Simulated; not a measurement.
# P2B2Ba, B3LYP: a self-consistent calculation at fixed positions

Program: an electronic-structure code (development build), plane waves with its own PAW datasets. The cell is a known structure type with other elements put in, then strained and with its atoms displaced. It was generated, and needn't be a real material.

## Input

Lengths are in Å, energies in eV and positions fractional. Keys for the starting density, mixing and convergence are left out.

```yaml
crystal:
  lattice:
    - [0.017337, 3.990291, 0.006197]
    - [4.012263, 0.017337, 0.01448]
    - [1.993812, 1.994832, -5.726031]
  atoms:
    - { symbol: P, position: [0.74168, 0.275918, 0.514846] }
    - { symbol: P, position: [0.238173, 0.75632, 0.519496] }
    - { symbol: B, position: [0.375951, 0.352759, 0.253234] }
    - { symbol: B, position: [0.617919, 0.610082, 0.754965] }
    - { symbol: Ba, position: [0.991223, 0.989362, 0.022178] }
kpoints:
  mp_grid: { grid: [3, 3, 2], shift: [0, 0, 0] }
magnetization:
  spin_polarized: false
scf:
  occupations: { method: gaussian, width: 0.0225 }
hamiltonian:
  pseudopotentials: { kind: paw }
  xc: b3lyp
basis:
  ecutwfc: 420
```

## Result

The hybrid ran on the mesh above. Its free energy and density were then corrected to a 5×5×3 mesh, by adding the change that a BLYP run showed between the two meshes.

- Free energy: -7794.8151 eV per cell, -1558.9630 eV per atom (its zero depends on the PAW datasets)
- Valence electrons: 26
- k-points at the start of the run: 10
- Spin: not polarised

Electrons near each atom are the smooth valence density's integral over a sphere (radii in Å: P 1.39, B 1.15, Ba 1.40). The spheres may overlap, only waves up to 11 Å⁻¹ are summed, and the values aren't ionic charges.

| Atom | Electrons |
|---|---|
| P 1 | 4.35 |
| P 2 | 4.34 |
| B 3 | 2.32 |
| B 4 | 2.38 |
| Ba 5 | 7.39 |

Long-wave Fourier components of the smooth valence density, as its integral over the cell times exp(-iG·r), in electrons:

| h k l | d, Å | Re | Im |
|---|---|---|---|
| 0 0 1 | 5.736 | -0.39 | -0.18 |
| 0 1 0 | 3.796 | 1.98 | 0.08 |
| 0 1 1 | 3.779 | 2.37 | -0.63 |
| 1 0 0 | 3.772 | 2.19 | 0.23 |
| 1 0 1 | 3.765 | 2.25 | -0.40 |
| 0 0 2 | 2.868 | 3.51 | -1.37 |
| 1 1 1 | 2.841 | 2.37 | 0.68 |
| 1 -1 0 | 2.817 | 2.34 | -0.78 |
| 0 1 -1 | 2.778 | 4.66 | 0.82 |
| 1 0 -1 | 2.765 | 4.25 | 0.62 |
| 0 1 2 | 2.758 | 4.17 | -0.50 |
| 1 0 2 | 2.757 | 4.30 | -0.69 |
| 1 1 0 | 2.554 | 4.78 | 0.20 |
| 1 1 2 | 2.539 | 4.65 | -0.91 |

This state isn't known to be the ground state.
